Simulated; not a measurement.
# F6CrSn, PBEsol with spin-orbit coupling: a self-consistent calculation at fixed positions

Program: an electronic-structure code (development build), plane waves with its own PAW datasets. The cell is a known structure type with other elements put in, at an estimated volume. It was generated, and needn't be a real material.

## Input

Lengths are in Å, energies in eV and positions fractional. Keys for the starting density, mixing and convergence are left out.

```yaml
crystal:
  lattice:
    - [5.30850701, 0.0, 0.0]
    - [-2.65425351, 4.59730826, 0.0]
    - [-2.65425351, 1.53243575, 4.72192208]
  atoms:
    - { symbol: F, position: [0.421, 0.981, 0.249] }
    - { symbol: F, position: [0.019, 0.191, 0.249] }
    - { symbol: F, position: [0.809, 0.579, 0.249] }
    - { symbol: F, position: [0.579, 0.019, 0.751] }
    - { symbol: F, position: [0.981, 0.809, 0.751] }
    - { symbol: F, position: [0.191, 0.421, 0.751] }
    - { symbol: Cr, position: [0.5, 0.5, 0.5], spin: 3, spin_axis: [-0.4715, 0.27222, 0.8388] }
    - { symbol: Sn, position: [0.0, 0.0, 0.0] }
kpoints:
  mp_grid: { grid: [4, 4, 4], shift: [0.0, 0.0, 0.5] }
magnetization:
  noncollinear: true
  spin_orbit: true
scf:
  occupations: { method: fermi_dirac }
hamiltonian:
  pseudopotentials: { kind: paw_fr }
  xc: pbesol
basis:
  ecutwfc: 420
```

## Result

- Free energy: -14103.7219 eV per cell, -1762.9652 eV per atom (its zero depends on the PAW datasets)
- Energy extrapolated to zero smearing: -14103.6537 eV per cell
- Valence electrons: 70
- k-points at the start of the run: 32
- Spin: spinor wavefunctions
- Total spin moment of the cell: about (0.5, -0.2, 4.0) μB

Electrons near each atom are the smooth valence density's integral over a sphere (radii in Å: F 0.96, Cr 1.40, Sn 1.40). The spheres may overlap, only waves up to 11 Å⁻¹ are summed, and the values aren't ionic charges. The spin moments are the program's own, under a smooth weight round each atom that overlaps its neighbours', so an atom can show some of a neighbour's spin and they needn't add up to the total.

| Atom | Electrons | Spin moment (x, y, z), μB |
|---|---|---|
| F 1 | 6.66 | 0.00, 0.00, 0.03 |
| F 2 | 6.66 | 0.00, 0.00, 0.03 |
| F 3 | 6.66 | 0.00, 0.00, 0.03 |
| F 4 | 6.66 | 0.00, 0.00, 0.03 |
| F 5 | 6.66 | 0.00, 0.00, 0.03 |
| F 6 | 6.66 | 0.00, 0.00, 0.03 |
| Cr 7 | 12.40 | 0.43, -0.21, 3.41 |
| Sn 8 | 12.63 | 0.00, 0.00, 0.01 |

Long-wave Fourier components of the smooth valence density, as its integral over the cell times exp(-iG·r), in electrons:

| h k l | d, Å | Re | Im |
|---|---|---|---|
| 0 0 1 | 4.722 | -0.55 | 0.00 |
| 0 1 0 | 4.373 | 5.13 | 0.00 |
| 1 -1 -1 | 4.373 | 5.13 | 0.00 |
| 1 0 0 | 4.373 | 5.13 | 0.00 |
| 0 1 1 | 3.856 | 15.9 | 0.00 |
| 1 -1 0 | 3.856 | 15.9 | 0.00 |
| 1 0 -1 | 3.856 | 15.9 | 0.00 |
| 0 1 -1 | 2.805 | 20.0 | 0.00 |
| 1 -1 -2 | 2.805 | 20.0 | 0.00 |
| 1 0 1 | 2.805 | 20.0 | 0.00 |
| 1 -2 -1 | 2.654 | 2.35 | 0.00 |
| 1 1 0 | 2.654 | 2.35 | 0.00 |
| 2 -1 -1 | 2.654 | 2.35 | 0.00 |
| 0 1 2 | 2.412 | -6.02 | 0.00 |

This state isn't known to be the ground state.
